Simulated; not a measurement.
# Ni2P2Ce, r2SCAN: a self-consistent calculation at fixed positions

Program: an electronic-structure code (development build), plane waves with its own PAW datasets. The cell is a known structure type with other elements put in, then strained and with its atoms displaced. It was generated, and needn't be a real material.

## Input

Lengths are in Å, energies in eV and positions fractional. Keys for the starting density, mixing and convergence are left out.

```yaml
crystal:
  lattice:
    - [-0.002892, 4.127469, -0.007052]
    - [4.123374, -0.002892, 0.003803]
    - [2.05571, 2.070691, -4.89659]
  atoms:
    - { symbol: Ni, position: [0.751377, 0.248039, 0.504525] }
    - { symbol: Ni, position: [0.248876, 0.754374, 0.481668] }
    - { symbol: P, position: [0.393512, 0.414172, 0.174536] }
    - { symbol: P, position: [0.589564, 0.586474, 0.814118] }
    - { symbol: Ce, position: [0.012445, 0.020027, 0.000572] }
kpoints:
  mp_grid: { grid: [5, 5, 4], shift: [0.0, 0.0, 0.5] }
magnetization:
  spin_polarized: false
scf:
  occupations: { method: cold, width: 0.0453 }
  lower_state_search: standard
hamiltonian:
  pseudopotentials: { kind: paw }
  xc: r2scan
basis:
  ecutwfc: 500
```

## Result

- Free energy: -19799.9539 eV per cell, -3959.9908 eV per atom (its zero depends on the PAW datasets)
- Energy extrapolated to zero smearing: -19799.9533 eV per cell
- Valence electrons: 58
- k-points at the start of the run: 50
- Spin: not polarised

Electrons near each atom are the smooth valence density's integral over a sphere (radii in Å: Ni 1.38, P 1.39, Ce 1.40). The spheres may overlap, only waves up to 11 Å⁻¹ are summed, and the values aren't ionic charges.

| Atom | Electrons |
|---|---|
| Ni 1 | 17.46 |
| Ni 2 | 17.46 |
| P 3 | 5.38 |
| P 4 | 5.36 |
| Ce 5 | 9.38 |

Long-wave Fourier components of the smooth valence density, as the integral over the cell of the density times exp(-iG·r), in electrons:

| h k l | d, Å | Re | Im |
|---|---|---|---|
| 0 0 1 | 4.895 | -21.1 | -1.32 |
| 1 0 1 | 3.808 | -0.70 | -1.07 |
| 0 1 0 | 3.803 | 2.33 | -0.82 |
| 1 0 0 | 3.799 | 2.21 | -0.75 |
| 0 1 1 | 3.798 | 3.43 | -0.94 |
| 1 -1 0 | 2.919 | -19.3 | 0.21 |
| 1 1 1 | 2.915 | -19.4 | -1.56 |
| 1 0 2 | 2.564 | 7.13 | 0.04 |
| 0 1 -1 | 2.561 | 1.07 | -0.29 |
| 0 1 2 | 2.557 | 0.38 | -0.67 |
| 1 0 -1 | 2.556 | 5.17 | -0.32 |
| 1 -1 1 | 2.511 | 28.9 | 1.48 |
| 1 1 2 | 2.506 | 28.5 | 1.41 |
| 1 1 0 | 2.503 | 28.7 | -0.79 |

This state isn't known to be the ground state. Spin polarisation was switched off, and a magnetic state may lie much lower.
